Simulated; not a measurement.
# Ca2CuO3Al4Mg4Yb2, PBE: a self-consistent calculation at fixed positions

Program: an electronic-structure code (development build), plane waves with its own PAW datasets. The cell is a stack of two films. It was generated, and needn't be a real material.

## Input

Lengths are in Å, energies in eV and positions fractional. Keys for the starting density, mixing and convergence are left out.

```yaml
crystal:
  lattice:
    - [4.153975, -0.054968, -0.011005]
    - [0.05143, -3.605533, -0.013956]
    - [-0.049352, 0.066892, 18.218914]
  atoms:
    - { symbol: Ca, position: [0.346089, 0.839808, 0.222533] }
    - { symbol: Ca, position: [0.333547, 0.840239, 0.055584] }
    - { symbol: Cu, position: [0.853067, 0.348964, 0.135145] }
    - { symbol: O, position: [0.866959, 0.355048, 0.047842] }
    - { symbol: O, position: [0.821235, 0.339225, 0.225513] }
    - { symbol: O, position: [0.348926, 0.381201, 0.136405] }
    - { symbol: Al, position: [0.452232, 0.468578, 0.827632] }
    - { symbol: Al, position: [0.965073, 0.911296, 0.320576] }
    - { symbol: Mg, position: [0.977364, 0.42801, 0.932143] }
    - { symbol: Mg, position: [0.456073, 0.932729, 0.923634] }
    - { symbol: Mg, position: [0.455524, 0.428292, 0.680917] }
    - { symbol: Mg, position: [0.974807, 0.952834, 0.487792] }
    - { symbol: Yb, position: [0.46415, 0.434264, 0.401451] }
    - { symbol: Yb, position: [0.985083, 0.929683, 0.743056] }
    - { symbol: Al, position: [0.929923, 0.435747, 0.576782] }
    - { symbol: Al, position: [0.404711, 0.922697, 0.582018] }
kpoints:
  mp_grid: { grid: [4, 5, 1], shift: [0.5, 0.0, 0.0] }
magnetization:
  spin_polarized: false
scf:
  occupations: { method: fermi_dirac }
  lower_state_search: "off"
hamiltonian:
  pseudopotentials: { kind: paw }
  xc: pbe
basis:
  ecutwfc: 420
```

## Result

- Free energy: -49393.3162 eV per cell, -3087.0823 eV per atom (its zero depends on the PAW datasets)
- Energy extrapolated to zero smearing: -49393.1461 eV per cell
- Valence electrons: 157
- k-points at the start of the run: 10
- Spin: not polarised

Electrons near each atom are the smooth valence density's integral over a sphere (radii in Å: Ca 1.40, Cu 1.40, O 0.95, Al 1.40, Mg 1.40, Yb 1.40). The spheres may overlap, only waves up to 11 Å⁻¹ are summed, and the values aren't ionic charges.

| Atom | Electrons |
|---|---|
| Ca 1 | 8.71 |
| Ca 2 | 8.67 |
| Cu 3 | 20.75 |
| O 4 | 5.81 |
| O 5 | 5.71 |
| O 6 | 5.68 |
| Al 7 | 2.21 |
| Al 8 | 2.05 |
| Mg 9 | 9.18 |
| Mg 10 | 9.33 |
| Mg 11 | 9.36 |
| Mg 12 | 9.37 |
| Yb 13 | 22.08 |
| Yb 14 | 22.12 |
| Al 15 | 2.27 |
| Al 16 | 2.26 |

Long-wave Fourier components of the smooth valence density, as its integral over the cell times exp(-iG·r), in electrons:

| h k l | d, Å | Re | Im |
|---|---|---|---|
| 0 0 1 | 18.218 | 12.3 | -9.82 |
| 0 0 2 | 9.109 | -6.14 | -9.53 |
| 0 0 3 | 6.073 | -6.15 | -36.7 |
| 0 0 4 | 4.555 | -3.62 | 38.1 |
| 1 0 0 | 4.153 | 5.92 | 0.38 |
| 1 0 -1 | 4.053 | 9.39 | -11.1 |
| 1 0 1 | 4.044 | 16.5 | 22.0 |
| 1 0 -2 | 3.786 | -19.3 | 15.4 |
| 1 0 2 | 3.771 | -0.39 | -20.2 |
| 0 0 5 | 3.644 | -9.20 | 21.8 |
| 0 1 0 | 3.604 | -11.4 | -13.6 |
| 0 1 -1 | 3.541 | 17.8 | -31.0 |
| 0 1 1 | 3.531 | -18.6 | 21.4 |
| 1 0 -3 | 3.436 | -20.2 | -5.22 |

This state isn't known to be the ground state.
